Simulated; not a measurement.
# As6CoReSr2, PBE: a self-consistent calculation at fixed positions

Program: an electronic-structure code (development build), plane waves with its own PAW datasets. The cell is a known structure type with other elements put in, at an estimated volume. It was generated, and needn't be a real material.

## Input

Lengths are in Å, energies in eV and positions fractional. Keys for the starting density, mixing and convergence are left out.

```yaml
crystal:
  lattice:
    - [0.0, 6.56834, 0.0]
    - [6.56834, 0.0, 0.0]
    - [3.28417, 3.28417, -4.694218]
  atoms:
    - { symbol: As, position: [0.2282, 0.2897, 0.0] }
    - { symbol: As, position: [0.2897, 0.7718, 0.0] }
    - { symbol: As, position: [0.7718, 0.7103, 0.0] }
    - { symbol: As, position: [0.7103, 0.2282, 0.0] }
    - { symbol: Co, position: [0.0, 0.0, 0.0] }
    - { symbol: Re, position: [0.5, 0.5, 0.0] }
    - { symbol: Sr, position: [0.75, 0.25, 0.5] }
    - { symbol: Sr, position: [0.25, 0.75, 0.5] }
    - { symbol: As, position: [0.2575, 0.2575, 0.485] }
    - { symbol: As, position: [0.7425, 0.7425, 0.515] }
kpoints:
  mp_grid: { grid: [4, 4, 4], shift: [0.0, 0.0, 0.0] }
magnetization:
  spin_polarized: false
scf:
  occupations: { method: gaussian, width: 0.1839 }
  lower_state_search: "off"
hamiltonian:
  pseudopotentials: { kind: paw }
  xc: pbe
basis:
  ecutwfc: 420
```

## Result

- Free energy: -52217.6555 eV per cell, -5221.7655 eV per atom (its zero depends on the PAW datasets)
- Energy extrapolated to zero smearing: -52217.5642 eV per cell
- Valence electrons: 142
- k-points at the start of the run: 14
- Spin: not polarised

Electrons near each atom are the smooth valence density's integral over a sphere (radii in Å: As 1.40, Co 1.39, Re 1.40, Sr 1.40). The spheres may overlap, only waves up to 11 Å⁻¹ are summed, and the values aren't ionic charges.

| Atom | Electrons |
|---|---|
| As 1 | 14.32 |
| As 2 | 14.32 |
| As 3 | 14.32 |
| As 4 | 14.32 |
| Co 5 | 16.89 |
| Re 6 | 14.73 |
| Sr 7 | 8.08 |
| Sr 8 | 8.08 |
| As 9 | 14.28 |
| As 10 | 14.28 |

Long-wave Fourier components of the smooth valence density, as its integral over the cell times exp(-iG·r), in electrons:

| h k l | d, Å | Re | Im |
|---|---|---|---|
| 0 1 0 | 5.382 | -1.02 | 0.00 |
| 0 1 1 | 5.382 | -1.02 | 0.00 |
| 1 0 0 | 5.382 | -1.02 | 0.00 |
| 1 0 1 | 5.382 | -1.02 | 0.00 |
| 0 0 1 | 4.694 | 37.8 | 0.00 |
| 1 1 1 | 4.644 | 35.9 | 0.00 |
| 1 -1 0 | 4.644 | 35.9 | 0.00 |
| 1 1 0 | 3.302 | 9.79 | 0.00 |
| 1 1 2 | 3.302 | 9.79 | 0.00 |
| 1 -1 1 | 3.302 | 9.79 | 0.00 |
| 1 -1 -1 | 3.302 | 9.79 | 0.00 |
| 0 2 1 | 3.284 | 14.5 | 0.00 |
| 2 0 1 | 3.284 | 14.5 | 0.00 |
| 0 1 2 | 2.825 | 5.04 | 0.00 |

This state isn't known to be the ground state.
